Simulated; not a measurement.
# Cs2Cl4Ag2, PBE: a self-consistent calculation at fixed positions

Program: an electronic-structure code (development build), plane waves with its own PAW datasets. The cell is strained, with displaced atoms. It was generated, and needn't be a real material.

## Input

Lengths are in Å, energies in eV and positions fractional. Keys for the starting density, mixing and convergence are left out.

```yaml
crystal:
  lattice:
    - [4.307499, 0.088501, -0.087976]
    - [1.9595, -9.307284, -0.143405]
    - [0.114355, -0.058877, -5.333728]
  atoms:
    - { symbol: Cs, position: [0.596417, 0.842346, 0.766172] }
    - { symbol: Cs, position: [0.4328, 0.145148, 0.209188] }
    - { symbol: Cl, position: [0.237138, 0.535239, 0.75869] }
    - { symbol: Cl, position: [0.743731, 0.483059, 0.286617] }
    - { symbol: Ag, position: [0.753729, 0.41211, 0.692733] }
    - { symbol: Ag, position: [0.249324, 0.573793, 0.204328] }
    - { symbol: Cl, position: [0.948549, 0.168725, 0.717799] }
    - { symbol: Cl, position: [0.034536, 0.866206, 0.263531] }
kpoints:
  mp_grid: { grid: [4, 2, 4], shift: [0.5, 0.5, 0.5] }
magnetization:
  spin_polarized: false
scf:
  occupations: { method: fermi_dirac, width: 0.0817 }
  lower_state_search: "off"
hamiltonian:
  pseudopotentials: { kind: paw }
  xc: pbe
basis:
  ecutwfc: 420
```

## Result

- Free energy: -30848.4225 eV per cell, -3856.0528 eV per atom (its zero depends on the PAW datasets)
- Energy extrapolated to zero smearing: -30848.4225 eV per cell
- Valence electrons: 84
- k-points at the start of the run: 16
- Spin: not polarised

Electrons near each atom are the smooth valence density's integral over a sphere (radii in Å: Cs 1.40, Cl 1.28, Ag 1.40). The spheres may overlap, only waves up to 11 Å⁻¹ are summed, and the values aren't ionic charges.

| Atom | Electrons |
|---|---|
| Cs 1 | 6.70 |
| Cs 2 | 6.70 |
| Cl 3 | 6.37 |
| Cl 4 | 6.52 |
| Ag 5 | 18.36 |
| Ag 6 | 18.24 |
| Cl 7 | 6.31 |
| Cl 8 | 6.23 |

Long-wave Fourier components of the smooth valence density, as its integral over the cell times exp(-iG·r), in electrons:

| h k l | d, Å | Re | Im |
|---|---|---|---|
| 0 1 0 | 9.344 | -27.8 | -1.13 |
| 0 0 1 | 5.329 | -1.59 | -0.19 |
| 0 1 1 | 4.676 | 14.7 | 4.71 |
| 0 2 0 | 4.672 | 19.7 | 0.80 |
| 0 1 -1 | 4.584 | -10.8 | 5.39 |
| 1 0 0 | 4.231 | 1.78 | 1.30 |
| 1 1 0 | 4.154 | 14.8 | 0.56 |
| 1 -1 0 | 3.611 | -13.5 | 1.19 |
| 0 2 1 | 3.554 | -19.7 | -12.9 |
| 0 2 -1 | 3.474 | 18.4 | -3.32 |
| 1 2 0 | 3.472 | -27.8 | -1.59 |
| 1 0 1 | 3.374 | -25.9 | -9.40 |
| 1 1 1 | 3.352 | 20.0 | 9.38 |
| 1 0 -1 | 3.256 | 20.8 | -10.7 |

This state isn't known to be the ground state.
